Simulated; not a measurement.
# Lu2V4, a composed functional: a self-consistent calculation at fixed positions

Program: an electronic-structure code (development build), plane waves with its own PAW datasets. The cell is a known structure type with other elements put in, then strained and with its atoms displaced. It was generated, and needn't be a real material.

## Input

Lengths are in Å, energies in eV and positions fractional. Keys for the starting density, mixing and convergence are left out.

```yaml
crystal:
  lattice:
    - [-0.008595, 3.854338, 3.83881]
    - [3.848531, 0.070479, 3.759736]
    - [3.894102, 3.820836, 0.024907]
  atoms:
    - { symbol: Lu, position: [0.998245, 0.010462, 0.987994] }
    - { symbol: Lu, position: [0.243407, 0.233806, 0.272828] }
    - { symbol: V, position: [0.632319, 0.628148, 0.616426] }
    - { symbol: V, position: [0.143899, 0.623753, 0.612619] }
    - { symbol: V, position: [0.609161, 0.635222, 0.149034] }
    - { symbol: V, position: [0.648309, 0.113493, 0.624548] }
kpoints:
  mp_grid: { grid: [4, 4, 4], shift: [0.5, 0.0, 0.5] }
magnetization:
  spin_polarized: false
scf:
  occupations: { method: fermi_dirac }
  lower_state_search: "off"
hamiltonian:
  pseudopotentials: { kind: paw }
  xc: { exchange: r2scan, correlation: pbesol }
basis:
  ecutwfc: 500
```

## Result

- Free energy: -41190.8947 eV per cell, -6865.1491 eV per atom (its zero depends on the PAW datasets)
- Energy extrapolated to zero smearing: -41190.6702 eV per cell
- Valence electrons: 102
- k-points at the start of the run: 32
- Spin: not polarised

Electrons near each atom are the smooth valence density's integral over a sphere (radii in Å: Lu 1.40, V 1.40). The spheres may overlap, only waves up to 11 Å⁻¹ are summed, and the values aren't ionic charges.

| Atom | Electrons |
|---|---|
| Lu 1 | 22.95 |
| Lu 2 | 22.97 |
| V 3 | 12.20 |
| V 4 | 12.22 |
| V 5 | 12.22 |
| V 6 | 12.22 |

Long-wave Fourier components of the smooth valence density, as its integral over the cell times exp(-iG·r), in electrons:

| h k l | d, Å | Re | Im |
|---|---|---|---|
| 1 0 0 | 4.459 | 6.56 | -5.86 |
| 1 1 1 | 4.446 | 4.34 | 7.90 |
| 0 0 1 | 4.405 | 0.59 | -6.16 |
| 0 1 0 | 4.336 | 8.98 | -5.92 |
| 0 1 1 | 3.875 | 2.61 | 0.80 |
| 1 0 1 | 3.801 | -0.41 | 3.74 |
| 1 1 0 | 3.785 | 1.71 | -3.89 |
| 1 0 -1 | 2.728 | 32.4 | -0.42 |
| 1 1 2 | 2.727 | 32.4 | 0.77 |
| 2 1 1 | 2.720 | 32.3 | 0.97 |
| 1 -1 0 | 2.700 | 32.3 | 3.92 |
| 1 2 1 | 2.689 | 31.9 | -0.45 |
| 0 1 -1 | 2.646 | 31.2 | -0.66 |
| 0 1 2 | 2.337 | 27.0 | 23.6 |

This state isn't known to be the ground state.
